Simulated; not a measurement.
# B2Ag, r2SCAN: a self-consistent calculation at fixed positions

Program: an electronic-structure code (development build), plane waves with its own PAW datasets. The cell is strained, with displaced atoms. It was generated, and needn't be a real material.

## Input

Lengths are in Å, energies in eV and positions fractional. Keys for the starting density, mixing and convergence are left out.

```yaml
crystal:
  lattice:
    - [3.006938, 0.037764, 0.083972]
    - [-1.470765, 2.552916, -0.061467]
    - [0.09069, -0.024294, 3.16875]
  atoms:
    - { symbol: B, position: [0.326375, 0.664089, 0.505416] }
    - { symbol: B, position: [0.666116, 0.339004, 0.498413] }
    - { symbol: Ag, position: [0.003928, 0.997722, 0.00364] }
kpoints:
  mp_grid: { grid: [7, 7, 6], shift: [0.0, 0.0, 0.0] }
magnetization:
  spin_polarized: false
scf:
  occupations: { method: fermi_dirac }
  lower_state_search: "off"
hamiltonian:
  pseudopotentials: { kind: paw }
  xc: r2scan
basis:
  ecutwfc: 500
```

## Result

- Free energy: -7913.7952 eV per cell, -2637.9317 eV per atom (its zero depends on the PAW datasets)
- Energy extrapolated to zero smearing: -7913.7767 eV per cell
- Valence electrons: 25
- k-points at the start of the run: 148
- Spin: not polarised

Electrons near each atom are the smooth valence density's integral over a sphere (radii in Å: B 1.15, Ag 1.40). The spheres may overlap, only waves up to 11 Å⁻¹ are summed, and the values aren't ionic charges.

| Atom | Electrons |
|---|---|
| B 1 | 3.57 |
| B 2 | 3.57 |
| Ag 3 | 18.76 |

Long-wave Fourier components of the smooth valence density, as its integral over the cell times exp(-iG·r), in electrons:

| h k l | d, Å | Re | Im |
|---|---|---|---|
| 0 0 1 | 3.165 | 9.86 | -0.26 |
| 1 0 0 | 2.623 | 10.2 | -0.31 |
| 0 1 0 | 2.571 | 9.97 | 0.17 |
| 1 -1 0 | 2.564 | 10.0 | -0.47 |
| 1 0 1 | 2.062 | 9.36 | -0.41 |
| 1 -1 1 | 2.050 | 9.23 | -0.53 |
| 0 1 -1 | 2.012 | 9.08 | 0.32 |
| 0 1 1 | 1.980 | 8.83 | -0.08 |
| 1 0 -1 | 1.980 | 8.78 | 0.00 |
| 1 -1 -1 | 1.939 | 8.53 | -0.11 |
| 0 0 2 | 1.582 | 6.16 | -0.27 |
| 1 1 0 | 1.505 | 5.04 | -0.05 |
| 2 -1 0 | 1.501 | 4.96 | -0.32 |
| 1 -2 0 | 1.472 | 4.75 | -0.26 |

This state isn't known to be the ground state.
